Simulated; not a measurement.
# LaOs2Si2, a composed functional: a self-consistent calculation at fixed positions

Program: an electronic-structure code (development build), plane waves with its own PAW datasets. The cell is a slab in vacuum. It was generated, and needn't be a real material.

## Input

Lengths are in Å, energies in eV and positions fractional. Keys for the starting density, mixing and convergence are left out.

```yaml
crystal:
  lattice:
    - [5.851672, 0.0, 0.0]
    - [0.142194, 5.831203, 0.0]
    - [0.0, 0.0, 19.10262111]
  atoms:
    - { symbol: La, position: [0.025714, 0.051209, 0.46083017] }
    - { symbol: Os, position: [0.547548, 0.799228, 0.45522828] }
    - { symbol: Os, position: [0.518549, 0.335849, 0.44496512] }
    - { symbol: Si, position: [0.465644, 0.031807, 0.55503489] }
    - { symbol: Si, position: [0.864585, 0.56434, 0.48510691] }
kpoints:
  mp_grid: { grid: [3, 3, 1], shift: [0.5, 0.5, 0.0] }
magnetization:
  spin_polarized: false
scf:
  occupations: { method: cold, width: 0.1972 }
  lower_state_search: "off"
hamiltonian:
  pseudopotentials: { kind: paw }
  xc: { exchange: r2scan, correlation: pbe }
efield:
  axis: 3
  dipole_correction: true
  amplitude: -0.238
basis:
  ecutwfc: 500
```

## Result

- Free energy: -30324.8842 eV per cell, -6064.9768 eV per atom (its zero depends on the PAW datasets)
- Energy extrapolated to zero smearing: -30324.8782 eV per cell
- Valence electrons: 51
- k-points at the start of the run: 5
- Spin: not polarised

Electrons near each atom are the smooth valence density's integral over a sphere (radii in Å: La 1.40, Os 1.40, Si 1.40). The spheres may overlap, only waves up to 11 Å⁻¹ are summed, and the values aren't ionic charges.

| Atom | Electrons |
|---|---|
| La 1 | 8.11 |
| Os 2 | 14.74 |
| Os 3 | 14.47 |
| Si 4 | 3.09 |
| Si 5 | 3.27 |

Long-wave Fourier components of the smooth valence density, as its integral over the cell times exp(-iG·r), in electrons:

| h k l | d, Å | Re | Im |
|---|---|---|---|
| 0 0 1 | 19.103 | -47.8 | -11.3 |
| 0 0 2 | 9.551 | 39.1 | 20.5 |
| 0 0 3 | 6.367 | -27.1 | -26.3 |
| 1 0 0 | 5.850 | -20.0 | 5.96 |
| 0 1 0 | 5.831 | 4.68 | -0.63 |
| 1 0 1 | 5.593 | 20.4 | -0.45 |
| 1 0 -1 | 5.593 | 16.6 | -10.9 |
| 0 1 1 | 5.577 | -5.07 | 0.93 |
| 0 1 -1 | 5.577 | -3.79 | -0.29 |
| 1 0 2 | 4.989 | -17.8 | -4.72 |
| 1 0 -2 | 4.989 | -11.0 | 14.4 |
| 0 1 2 | 4.977 | 4.82 | -0.44 |
| 0 1 -2 | 4.977 | 2.72 | 1.39 |
| 0 0 4 | 4.776 | 14.6 | 28.2 |

This state isn't known to be the ground state.
